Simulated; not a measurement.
# BaErTmCoO5, PBE: a self-consistent calculation at fixed positions

Program: an electronic-structure code (development build), plane waves with its own PAW datasets. The cell is a crystal's, with a point defect. It was generated, and needn't be a real material.

## Input

Lengths are in Å, energies in eV and positions fractional. Keys for the starting density, mixing and convergence are left out.

```yaml
crystal:
  lattice:
    - [-0.246727, 5.743362, -0.191644]
    - [3.805979, -0.159667, 0.02273]
    - [1.744864, 2.981515, -5.905178]
  atoms:
    - { symbol: Ba, position: [0.023923, 0.952259, 0.989773] }
    - { symbol: Er, position: [0.714987, 0.180165, 0.588836] }
    - { symbol: Tm, position: [0.302644, 0.806469, 0.411293] }
    - { symbol: Co, position: [0.535738, 0.592445, 0.963559] }
    - { symbol: O, position: [0.50078, 0.016261, 0.994466] }
    - { symbol: O, position: [0.134337, 0.340112, 0.313636] }
    - { symbol: O, position: [0.583629, 0.286836, 0.330558] }
    - { symbol: O, position: [0.867519, 0.64572, 0.707367] }
    - { symbol: O, position: [0.398943, 0.625327, 0.728558] }
kpoints:
  mp_grid: { grid: [4, 5, 3], shift: [0.0, 0.0, 0.0] }
magnetization:
  spin_polarized: false
scf:
  occupations: { method: fermi_dirac }
  lower_state_search: "off"
hamiltonian:
  pseudopotentials: { kind: paw }
  xc: pbe
basis:
  ecutwfc: 420
```

## Result

- Free energy: -38918.2996 eV per cell, -4324.2555 eV per atom (its zero depends on the PAW datasets)
- Energy extrapolated to zero smearing: -38917.7658 eV per cell
- Valence electrons: 102
- k-points at the start of the run: 31
- Spin: not polarised

Electrons near each atom are the smooth valence density's integral over a sphere (radii in Å: Ba 1.40, Er 1.40, Tm 1.40, Co 1.39, O 0.95). The spheres may overlap, only waves up to 11 Å⁻¹ are summed, and the values aren't ionic charges.

| Atom | Electrons |
|---|---|
| Ba 1 | 7.38 |
| Er 2 | 20.24 |
| Tm 3 | 21.02 |
| Co 4 | 17.56 |
| O 5 | 5.77 |
| O 6 | 5.63 |
| O 7 | 5.66 |
| O 8 | 5.68 |
| O 9 | 5.62 |

Long-wave Fourier components of the smooth valence density, as its integral over the cell times exp(-iG·r), in electrons:

| h k l | d, Å | Re | Im |
|---|---|---|---|
| 0 0 1 | 5.811 | -12.9 | 4.46 |
| 1 0 1 | 5.269 | -26.2 | 0.40 |
| 1 0 0 | 5.004 | -25.9 | 1.35 |
| 0 1 0 | 3.616 | 0.48 | 8.25 |
| 0 1 1 | 3.600 | -10.8 | 4.65 |
| 1 0 2 | 3.309 | 13.0 | -6.50 |
| 1 -1 0 | 3.293 | -19.1 | 5.34 |
| 1 0 -1 | 3.115 | 12.7 | 4.25 |
| 1 1 1 | 3.046 | -17.6 | -5.10 |
| 1 -1 1 | 2.921 | 32.0 | 5.89 |
| 0 0 2 | 2.905 | 18.1 | 10.8 |
| 2 0 1 | 2.859 | 31.7 | -5.25 |
| 1 -1 -1 | 2.812 | 36.4 | -3.72 |
| 1 1 2 | 2.730 | 34.3 | -3.33 |

This state isn't known to be the ground state.
